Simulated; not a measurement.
# MnFe2Si, a composed functional: a self-consistent calculation at fixed positions

Program: an electronic-structure code (development build), plane waves with its own PAW datasets. The cell matches entry 1539791 of the Crystallography Open Database, at 0.991 times its volume per atom.

## Input

Lengths are in Å, energies in eV and positions fractional. Keys for the starting density, mixing and convergence are left out.

```yaml
crystal:
  lattice:
    - [0.0, 2.78622, 2.78622]
    - [2.78622, 0.0, 2.78622]
    - [2.78622, 2.78622, 0.0]
  atoms:
    - { symbol: Mn, position: [0.0, 0.0, 0.0], spin: 4.5 }
    - { symbol: Fe, position: [0.25, 0.25, 0.25], spin: -4.0 }
    - { symbol: Fe, position: [0.75, 0.75, 0.75], spin: 4.0 }
    - { symbol: Si, position: [0.5, 0.5, 0.5] }
kpoints:
  mp_grid: { grid: [6, 6, 6], shift: [0, 0, 0] }
magnetization:
  spin_polarized: true
scf:
  occupations: { method: fermi_dirac }
hamiltonian:
  pseudopotentials: { kind: paw }
  xc:
    exchange: pbe
    correlation: pbe
    exx: { coeff: 0.346, omega: 0.332 }
basis:
  ecutwfc: 420
```

## Result

- Free energy: -13490.6378 eV per cell, -3372.6594 eV per atom (its zero depends on the PAW datasets)
- Energy extrapolated to zero smearing: -13490.6254 eV per cell
- Valence electrons: 51
- k-points at the start of the run: 16
- Spin: collinear
- Total spin moment of the cell: about 3.0 μB

Electrons near each atom are the smooth valence density's integral over a sphere (radii in Å: Mn 1.40, Fe 1.40, Si 1.40). The spheres may overlap, only waves up to 11 Å⁻¹ are summed, and the values aren't ionic charges. The spin moments are the program's own, from other spheres that don't overlap.

| Atom | Electrons | Spin moment, μB |
|---|---|---|
| Mn 1 | 15.03 | 3.64 |
| Fe 2 | 16.30 | -2.34 |
| Fe 3 | 16.45 | 1.67 |
| Si 4 | 4.05 | -0.02 |

Long-wave Fourier components of the smooth valence density, as its integral over the cell times exp(-iG·r), in electrons:

| h k l | d, Å | Re | Im |
|---|---|---|---|
| 0 0 1 | 3.217 | 9.52 | 0.10 |
| 0 1 0 | 3.217 | 9.52 | 0.10 |
| 1 0 0 | 3.217 | 9.52 | 0.09 |
| 1 1 1 | 3.217 | 9.52 | -0.10 |
| 0 1 1 | 2.786 | -11.2 | 0.00 |
| 1 0 1 | 2.786 | -11.2 | 0.00 |
| 1 1 0 | 2.786 | -11.2 | 0.00 |
| 0 1 -1 | 1.970 | 23.9 | 0.00 |
| 1 0 -1 | 1.970 | 23.9 | 0.00 |
| 1 1 2 | 1.970 | 23.9 | 0.00 |
| 1 2 1 | 1.970 | 23.9 | 0.00 |
| 1 -1 0 | 1.970 | 23.9 | 0.00 |
| 2 1 1 | 1.970 | 23.9 | 0.00 |
| 0 1 2 | 1.680 | 6.33 | 0.00 |

This state isn't known to be the ground state.
